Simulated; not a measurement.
# Cd4Hg2S4, r2SCAN: a self-consistent calculation at fixed positions

Program: an electronic-structure code (development build), plane waves with its own PAW datasets. The cell is a known structure type with other elements put in, at an estimated volume. It was generated, and needn't be a real material.

## Input

Lengths are in Å, energies in eV and positions fractional. Keys for the starting density, mixing and convergence are left out.

```yaml
crystal:
  lattice:
    - [4.214054, 0.0, 0.0]
    - [0.0, 8.351117, 0.0]
    - [-2.021095, 0.0, 6.561536]
  atoms:
    - { symbol: Cd, position: [0.6297, 0.1511, 0.4081] }
    - { symbol: Cd, position: [0.3703, 0.6511, 0.0919] }
    - { symbol: Cd, position: [0.3703, 0.8489, 0.5919] }
    - { symbol: Cd, position: [0.6297, 0.3489, 0.9081] }
    - { symbol: Hg, position: [0.0, 0.0, 0.0] }
    - { symbol: Hg, position: [0.0, 0.5, 0.5] }
    - { symbol: S, position: [0.2014, 0.3705, 0.2338] }
    - { symbol: S, position: [0.7986, 0.8705, 0.2662] }
    - { symbol: S, position: [0.7986, 0.6295, 0.7662] }
    - { symbol: S, position: [0.2014, 0.1295, 0.7338] }
kpoints:
  mp_grid: { grid: [5, 2, 3], shift: [0.0, 0.5, 0.5] }
magnetization:
  spin_polarized: false
scf:
  occupations: { method: gaussian, width: 0.0305 }
  lower_state_search: "off"
hamiltonian:
  pseudopotentials: { kind: paw }
  xc: r2scan
basis:
  ecutwfc: 500
```

## Result

- Free energy: -64352.2657 eV per cell, -6435.2266 eV per atom (its zero depends on the PAW datasets)
- Energy extrapolated to zero smearing: -64352.2637 eV per cell
- Valence electrons: 144
- k-points at the start of the run: 8
- Spin: not polarised

Electrons near each atom are the smooth valence density's integral over a sphere (radii in Å: Cd 1.40, Hg 1.40, S 1.32). The spheres may overlap, only waves up to 11 Å⁻¹ are summed, and the values aren't ionic charges.

| Atom | Electrons |
|---|---|
| Cd 1 | 18.63 |
| Cd 2 | 18.63 |
| Cd 3 | 18.63 |
| Cd 4 | 18.63 |
| Hg 5 | 18.62 |
| Hg 6 | 18.62 |
| S 7 | 5.27 |
| S 8 | 5.27 |
| S 9 | 5.27 |
| S 10 | 5.27 |

Long-wave Fourier components of the smooth valence density, as its integral over the cell times exp(-iG·r), in electrons:

| h k l | d, Å | Re | Im |
|---|---|---|---|
| 0 1 1 | 5.160 | -1.20 | 0.00 |
| 0 1 -1 | 5.160 | -1.20 | 0.00 |
| 0 2 0 | 4.176 | 9.46 | 0.00 |
| 1 0 0 | 4.027 | -8.30 | 0.00 |
| 1 1 0 | 3.627 | 25.9 | 0.00 |
| 1 -1 0 | 3.627 | -25.9 | 0.00 |
| 1 1 -1 | 3.605 | 25.5 | 0.00 |
| 1 -1 -1 | 3.605 | 25.5 | 0.00 |
| 0 2 1 | 3.523 | -17.3 | 0.00 |
| 0 2 -1 | 3.523 | 17.3 | 0.00 |
| 0 0 2 | 3.281 | 38.1 | 0.00 |
| 0 1 2 | 3.054 | 38.9 | 0.00 |
| 0 1 -2 | 3.054 | -38.9 | 0.00 |
| 1 0 -2 | 3.015 | 45.0 | 0.00 |

This state isn't known to be the ground state.
